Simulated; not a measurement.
# La2NiO4, r2SCAN: a self-consistent calculation at fixed positions

Program: an electronic-structure code (development build), plane waves with its own PAW datasets. The cell matches entry 2002186 of the Crystallography Open Database, at 0.962 times its volume per atom.

## Input

Lengths are in Å, energies in eV and positions fractional. Keys for the starting density, mixing and convergence are left out.

```yaml
crystal:
  lattice:
    - [-1.91300312, 1.91300312, 6.2597055]
    - [1.91300312, -1.91300312, 6.2597055]
    - [1.91300312, 1.91300312, -6.2597055]
  atoms:
    - { symbol: La, position: [0.3625, 0.3625, 0.0] }
    - { symbol: La, position: [0.6375, 0.6375, 0.0] }
    - { symbol: Ni, position: [0.0, 0.0, 0.0] }
    - { symbol: O, position: [0.5, 0.0, 0.5] }
    - { symbol: O, position: [0.0, 0.5, 0.5] }
    - { symbol: O, position: [0.1797, 0.1797, 0.0] }
    - { symbol: O, position: [0.8203, 0.8203, 0.0] }
kpoints:
  mp_grid: { grid: [5, 5, 7], shift: [0.5, 0.5, 0.0] }
magnetization:
  spin_polarized: false
scf:
  occupations: { method: fermi_dirac, width: 0.0532 }
  lower_state_search: "off"
hamiltonian:
  pseudopotentials: { kind: paw }
  xc: r2scan
basis:
  ecutwfc: 500
```

## Result

- Free energy: -20658.4996 eV per cell, -2951.2142 eV per atom (its zero depends on the PAW datasets)
- Energy extrapolated to zero smearing: -20658.4867 eV per cell
- Valence electrons: 64
- k-points at the start of the run: 54
- Spin: not polarised

Electrons near each atom are the smooth valence density's integral over a sphere (radii in Å: La 1.40, Ni 1.38, O 0.95). The spheres may overlap, only waves up to 11 Å⁻¹ are summed, and the values aren't ionic charges.

| Atom | Electrons |
|---|---|
| La 1 | 8.26 |
| La 2 | 8.26 |
| Ni 3 | 18.43 |
| O 4 | 5.78 |
| O 5 | 5.78 |
| O 6 | 5.68 |
| O 7 | 5.68 |

Long-wave Fourier components of the smooth valence density, as its integral over the cell times exp(-iG·r), in electrons:

| h k l | d, Å | Re | Im |
|---|---|---|---|
| 1 1 -1 | 6.260 | 18.2 | 0.00 |
| 0 1 0 | 3.659 | 12.0 | 0.00 |
| 0 1 -1 | 3.659 | 12.0 | 0.00 |
| 1 0 0 | 3.659 | 12.0 | 0.00 |
| 1 0 -1 | 3.659 | 12.0 | 0.00 |
| 2 2 -2 | 3.130 | 13.1 | 0.00 |
| 1 2 -2 | 2.820 | 10.8 | 0.00 |
| 1 2 -1 | 2.820 | 10.8 | 0.00 |
| 2 1 -2 | 2.820 | 10.8 | 0.00 |
| 2 1 -1 | 2.820 | 10.8 | 0.00 |
| 0 0 1 | 2.705 | 19.7 | 0.00 |
| 1 -1 0 | 2.705 | 19.7 | 0.00 |
| 0 2 -1 | 2.483 | -1.48 | 0.00 |
| 1 1 0 | 2.483 | -1.48 | 0.00 |

This state isn't known to be the ground state.
